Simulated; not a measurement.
# O8Ag2La2Ti2, PBE: a self-consistent calculation at fixed positions

Program: an electronic-structure code (development build), plane waves with its own PAW datasets. The cell is disordered. It was generated, and needn't be a real material.

## Input

Lengths are in Å, energies in eV and positions fractional. Keys for the starting density, mixing and convergence are left out.

```yaml
crystal:
  lattice:
    - [6.551161, -0.358232, -1.238248]
    - [0.140998, 4.853808, 0.23048]
    - [-0.092851, 0.30837, 6.529165]
  atoms:
    - { symbol: O, position: [0.678639, 0.819517, 0.693249] }
    - { symbol: O, position: [0.763678, 0.332773, 0.459274] }
    - { symbol: O, position: [0.767896, 0.28123, 0.804779] }
    - { symbol: O, position: [0.417057, 0.119007, 0.903145] }
    - { symbol: Ag, position: [0.154025, 0.299079, 0.605075] }
    - { symbol: Ag, position: [0.1434, 0.460225, 0.203893] }
    - { symbol: La, position: [0.685756, 0.614585, 0.070849] }
    - { symbol: La, position: [0.414352, 0.962268, 0.36063] }
    - { symbol: Ti, position: [0.933283, 0.798858, 0.5035] }
    - { symbol: Ti, position: [0.103722, 0.914462, 0.925584] }
    - { symbol: O, position: [0.897145, 0.184454, 0.056317] }
    - { symbol: O, position: [0.38993, 0.772103, 0.740235] }
    - { symbol: O, position: [0.759348, 0.116638, 0.250476] }
    - { symbol: O, position: [0.471186, 0.418062, 0.739653] }
kpoints:
  mp_grid: { grid: [3, 4, 3], shift: [0.0, 0.5, 0.0] }
magnetization:
  spin_polarized: false
scf:
  occupations: { method: fermi_dirac }
  lower_state_search: "off"
hamiltonian:
  pseudopotentials: { kind: paw }
  xc: pbe
basis:
  ecutwfc: 420
```

## Result

- Free energy: -37203.6389 eV per cell, -2657.4028 eV per atom (its zero depends on the PAW datasets)
- Energy extrapolated to zero smearing: -37203.4606 eV per cell
- Valence electrons: 132
- k-points at the start of the run: 18
- Spin: not polarised

Electrons near each atom are the smooth valence density's integral over a sphere (radii in Å: O 0.95, Ag 1.40, La 1.40, Ti 1.40). The spheres may overlap, only waves up to 11 Å⁻¹ are summed, and the values aren't ionic charges.

| Atom | Electrons |
|---|---|
| O 1 | 5.46 |
| O 2 | 5.40 |
| O 3 | 5.33 |
| O 4 | 5.42 |
| Ag 5 | 18.13 |
| Ag 6 | 18.23 |
| La 7 | 8.18 |
| La 8 | 8.19 |
| Ti 9 | 10.58 |
| Ti 10 | 10.65 |
| O 11 | 5.52 |
| O 12 | 5.39 |
| O 13 | 5.52 |
| O 14 | 5.37 |

Long-wave Fourier components of the smooth valence density, as its integral over the cell times exp(-iG·r), in electrons:

| h k l | d, Å | Re | Im |
|---|---|---|---|
| 1 0 0 | 6.539 | 16.4 | -8.42 |
| 0 0 1 | 6.377 | -4.01 | 5.06 |
| 1 0 -1 | 5.103 | -6.21 | 12.1 |
| 0 1 0 | 4.839 | -3.05 | -13.3 |
| 1 0 1 | 4.169 | -1.17 | -8.92 |
| 0 1 1 | 4.032 | 1.68 | 10.2 |
| 1 -1 0 | 3.919 | 0.48 | 13.5 |
| 1 1 0 | 3.862 | -10.7 | -0.53 |
| 0 1 -1 | 3.700 | 3.29 | -5.66 |
| 1 -1 -1 | 3.667 | -14.1 | -23.4 |
| 1 1 -1 | 3.374 | 5.18 | -10.8 |
| 2 0 0 | 3.269 | -9.62 | -13.5 |
| 1 1 1 | 3.237 | 24.2 | 2.45 |
| 0 0 2 | 3.189 | -5.27 | -11.1 |

This state isn't known to be the ground state.
